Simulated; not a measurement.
# Rb4Si4H8, a composed functional: a self-consistent calculation at fixed positions

Program: an electronic-structure code (development build), plane waves with its own PAW datasets. The cell is a known structure type with other elements put in, at an estimated volume, with no exact symmetry. It was generated, and needn't be a real material.

## Input

Lengths are in Å, energies in eV and positions fractional. Keys for the starting density, mixing and convergence are left out.

```yaml
crystal:
  lattice:
    - [7.22088975, -0.0011587, -0.00677213]
    - [-0.00069661, 4.29690477, -0.00274883]
    - [-0.00867296, -0.0058519, 9.15629808]
  atoms:
    - { symbol: Rb, position: [0.386369, 0.261795, 0.167496] }
    - { symbol: Rb, position: [0.105551, 0.73047, 0.673548] }
    - { symbol: Rb, position: [0.89013, 0.247851, 0.324563] }
    - { symbol: Rb, position: [0.611239, 0.762715, 0.833105] }
    - { symbol: Si, position: [0.438947, 0.25772, 0.526024] }
    - { symbol: Si, position: [0.056415, 0.754206, 0.033258] }
    - { symbol: Si, position: [0.930995, 0.247422, 0.958566] }
    - { symbol: Si, position: [0.569395, 0.75163, 0.474999] }
    - { symbol: H, position: [0.207848, 0.246718, 0.488394] }
    - { symbol: H, position: [0.281694, 0.762239, 0.983346] }
    - { symbol: H, position: [0.708976, 0.224702, 0.022883] }
    - { symbol: H, position: [0.781266, 0.751563, 0.520972] }
    - { symbol: H, position: [0.116066, 0.753538, 0.201205] }
    - { symbol: H, position: [0.401762, 0.239577, 0.694545] }
    - { symbol: H, position: [0.601226, 0.7551, 0.295503] }
    - { symbol: H, position: [0.908743, 0.24739, 0.780668] }
kpoints:
  mp_grid: { grid: [3, 4, 2], shift: [0.5, 0.5, 0.0] }
magnetization:
  spin_polarized: false
scf:
  occupations: { method: fermi_dirac }
  lower_state_search: "off"
hamiltonian:
  pseudopotentials: { kind: paw }
  xc: { exchange: { pbe: 0.42, slater: 0.58 }, correlation: vwn5 }
basis:
  ecutwfc: 420
```

## Result

- Free energy: -15548.8071 eV per cell, -971.8004 eV per atom (its zero depends on the PAW datasets)
- Energy extrapolated to zero smearing: -15548.6842 eV per cell
- Valence electrons: 60
- k-points at the start of the run: 12
- Spin: not polarised

Electrons near each atom are the smooth valence density's integral over a sphere (radii in Å: Rb 1.40, Si 1.40, H 0.66). The spheres may overlap, only waves up to 11 Å⁻¹ are summed, and the values aren't ionic charges.

| Atom | Electrons |
|---|---|
| Rb 1 | 7.50 |
| Rb 2 | 7.50 |
| Rb 3 | 7.49 |
| Rb 4 | 7.50 |
| Si 5 | 3.61 |
| Si 6 | 3.56 |
| Si 7 | 3.52 |
| Si 8 | 3.62 |
| H 9 | 0.65 |
| H 10 | 0.65 |
| H 11 | 0.64 |
| H 12 | 0.68 |
| H 13 | 0.68 |
| H 14 | 0.69 |
| H 15 | 0.66 |
| H 16 | 0.66 |

Long-wave Fourier components of the smooth valence density, as its integral over the cell times exp(-iG·r), in electrons:

| h k l | d, Å | Re | Im |
|---|---|---|---|
| 0 0 1 | 9.156 | 0.41 | 0.16 |
| 1 0 0 | 7.221 | 0.30 | 0.38 |
| 1 0 -1 | 5.675 | 0.40 | -0.34 |
| 1 0 1 | 5.665 | -0.07 | 0.19 |
| 0 0 2 | 4.578 | -4.10 | -0.37 |
| 0 1 0 | 4.297 | -0.24 | -0.05 |
| 0 1 -1 | 3.892 | 15.5 | 0.15 |
| 0 1 1 | 3.888 | -14.3 | 0.27 |
| 1 0 -2 | 3.870 | 12.0 | 0.09 |
| 1 0 2 | 3.863 | -13.9 | 0.01 |
| 1 -1 0 | 3.693 | -0.12 | 1.05 |
| 1 1 0 | 3.692 | -0.72 | 1.01 |
| 2 0 0 | 3.610 | 6.62 | -0.12 |
| 1 1 -1 | 3.427 | 0.21 | 1.23 |

This state isn't known to be the ground state.
